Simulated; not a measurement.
# Lu2P2O8, PBE: a self-consistent calculation at fixed positions

Program: an electronic-structure code (development build), plane waves with its own PAW datasets. The cell is disordered. It was generated, and needn't be a real material.

## Input

Lengths are in Å, energies in eV and positions fractional. Keys for the starting density, mixing and convergence are left out.

```yaml
crystal:
  lattice:
    - [5.987061, 0.832104, 0.389415]
    - [0.18373, 5.414988, -0.426857]
    - [-1.187846, 0.102372, 4.753185]
  atoms:
    - { symbol: Lu, position: [0.480828, 0.079249, 0.23717] }
    - { symbol: Lu, position: [0.849892, 0.514499, 0.275974] }
    - { symbol: P, position: [0.289587, 0.609515, 0.158305] }
    - { symbol: P, position: [0.029231, 0.981222, 0.289097] }
    - { symbol: O, position: [0.849656, 0.144558, 0.606837] }
    - { symbol: O, position: [0.063872, 0.202444, 0.927026] }
    - { symbol: O, position: [0.747904, 0.925154, 0.806989] }
    - { symbol: O, position: [0.311754, 0.748304, 0.770559] }
    - { symbol: O, position: [0.647782, 0.621319, 0.757274] }
    - { symbol: O, position: [0.648984, 0.265505, 0.841402] }
    - { symbol: O, position: [0.185686, 0.222937, 0.593835] }
    - { symbol: O, position: [0.398593, 0.434429, 0.624627] }
kpoints:
  mp_grid: { grid: [3, 4, 4], shift: [0.0, 0.5, 0.0] }
magnetization:
  spin_polarized: false
scf:
  occupations: { method: fermi_dirac }
  lower_state_search: "off"
hamiltonian:
  pseudopotentials: { kind: paw }
  xc: pbe
basis:
  ecutwfc: 420
```

## Result

- Free energy: -35492.4274 eV per cell, -2957.7023 eV per atom (its zero depends on the PAW datasets)
- Energy extrapolated to zero smearing: -35492.3098 eV per cell
- Valence electrons: 108
- k-points at the start of the run: 24
- Spin: not polarised

Electrons near each atom are the smooth valence density's integral over a sphere (radii in Å: Lu 1.40, P 1.39, O 0.95). The spheres may overlap, only waves up to 11 Å⁻¹ are summed, and the values aren't ionic charges.

| Atom | Electrons |
|---|---|
| Lu 1 | 22.63 |
| Lu 2 | 22.64 |
| P 3 | 4.29 |
| P 4 | 4.38 |
| O 5 | 5.43 |
| O 6 | 5.37 |
| O 7 | 5.35 |
| O 8 | 5.34 |
| O 9 | 5.35 |
| O 10 | 5.38 |
| O 11 | 5.40 |
| O 12 | 5.33 |

Long-wave Fourier components of the smooth valence density, as its integral over the cell times exp(-iG·r), in electrons:

| h k l | d, Å | Re | Im |
|---|---|---|---|
| 1 0 0 | 5.891 | -8.76 | 14.0 |
| 0 1 0 | 5.357 | -0.54 | -16.4 |
| 0 0 1 | 4.822 | -2.44 | -15.1 |
| 1 1 0 | 4.314 | -17.7 | -9.43 |
| 1 0 -1 | 4.079 | -9.55 | -0.37 |
| 1 -1 0 | 3.686 | -13.8 | -13.1 |
| 0 1 -1 | 3.650 | 8.82 | 1.51 |
| 0 1 1 | 3.522 | 1.62 | 4.05 |
| 1 1 -1 | 3.487 | 5.34 | -31.9 |
| 1 0 1 | 3.460 | 3.12 | 1.55 |
| 1 -1 -1 | 3.048 | 26.2 | -26.2 |
| 1 1 1 | 2.998 | -4.30 | 31.4 |
| 2 0 0 | 2.945 | 1.40 | 17.0 |
| 1 -1 1 | 2.822 | -34.3 | 26.4 |

This state isn't known to be the ground state.
